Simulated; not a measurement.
# Ta2CBi2IO4Lu, a composed functional: a self-consistent calculation at fixed positions

Program: an electronic-structure code (development build), plane waves with its own PAW datasets. The cell is a stack of two films. It was generated, and needn't be a real material.

## Input

Lengths are in Å, energies in eV and positions fractional. Keys for the starting density, mixing and convergence are left out.

```yaml
crystal:
  lattice:
    - [3.489111, -0.023312, -0.036612]
    - [-0.798422, 3.424514, -0.01003]
    - [-0.17395, -0.091843, 16.913379]
  atoms:
    - { symbol: Ta, position: [0.490814, 0.362756, 0.162509] }
    - { symbol: Ta, position: [0.815889, 0.019413, 0.055538] }
    - { symbol: C, position: [0.156108, 0.663086, 0.112565] }
    - { symbol: Bi, position: [0.597345, 0.195196, 0.339757] }
    - { symbol: Bi, position: [0.650984, 0.209301, 0.729642] }
    - { symbol: I, position: [0.100076, 0.690621, 0.910607] }
    - { symbol: O, position: [0.60121, 0.707282, 0.424093] }
    - { symbol: O, position: [0.138566, 0.223411, 0.433334] }
    - { symbol: O, position: [0.598645, 0.755365, 0.639086] }
    - { symbol: O, position: [0.119852, 0.220531, 0.635885] }
    - { symbol: Lu, position: [0.102635, 0.712037, 0.532151] }
kpoints:
  mp_grid: { grid: [5, 5, 1], shift: [0.0, 0.5, 0.0] }
magnetization:
  spin_polarized: false
scf:
  occupations: { method: fermi_dirac }
  lower_state_search: "off"
hamiltonian:
  pseudopotentials: { kind: paw }
  xc: { exchange: r2scan, correlation: pbesol }
basis:
  ecutwfc: 500
```

## Result

- Free energy: -69585.3326 eV per cell, -6325.9393 eV per atom (its zero depends on the PAW datasets)
- Energy extrapolated to zero smearing: -69585.2391 eV per cell
- Valence electrons: 126
- k-points at the start of the run: 13
- Spin: not polarised

Electrons near each atom are the smooth valence density's integral over a sphere (radii in Å: Ta 1.40, C 1.06, Bi 1.40, I 1.40, O 0.95, Lu 1.40). The spheres may overlap, only waves up to 11 Å⁻¹ are summed, and the values aren't ionic charges.

| Atom | Electrons |
|---|---|
| Ta 1 | 11.47 |
| Ta 2 | 11.20 |
| C 3 | 3.96 |
| Bi 4 | 12.71 |
| Bi 5 | 12.66 |
| I 6 | 15.17 |
| O 7 | 5.64 |
| O 8 | 5.64 |
| O 9 | 5.62 |
| O 10 | 5.61 |
| Lu 11 | 22.68 |

Long-wave Fourier components of the smooth valence density, as its integral over the cell times exp(-iG·r), in electrons:

| h k l | d, Å | Re | Im |
|---|---|---|---|
| 0 0 1 | 16.910 | -16.6 | 2.16 |
| 0 0 2 | 8.455 | 19.1 | -10.4 |
| 0 0 3 | 5.637 | -3.20 | -3.75 |
| 0 0 4 | 4.228 | -10.9 | 3.41 |
| 0 1 0 | 3.419 | -1.53 | 7.14 |
| 1 0 0 | 3.392 | 7.34 | -2.71 |
| 0 0 5 | 3.382 | -20.0 | 18.6 |
| 0 1 -1 | 3.358 | 13.1 | -5.23 |
| 0 1 1 | 3.344 | -9.21 | -4.84 |
| 1 0 -1 | 3.341 | -5.05 | -5.83 |
| 1 0 1 | 3.311 | 2.00 | 20.3 |
| 0 1 -2 | 3.182 | -1.50 | 33.1 |
| 1 0 -2 | 3.173 | 29.5 | -17.1 |
| 0 1 2 | 3.158 | -2.44 | 32.2 |

This state isn't known to be the ground state.
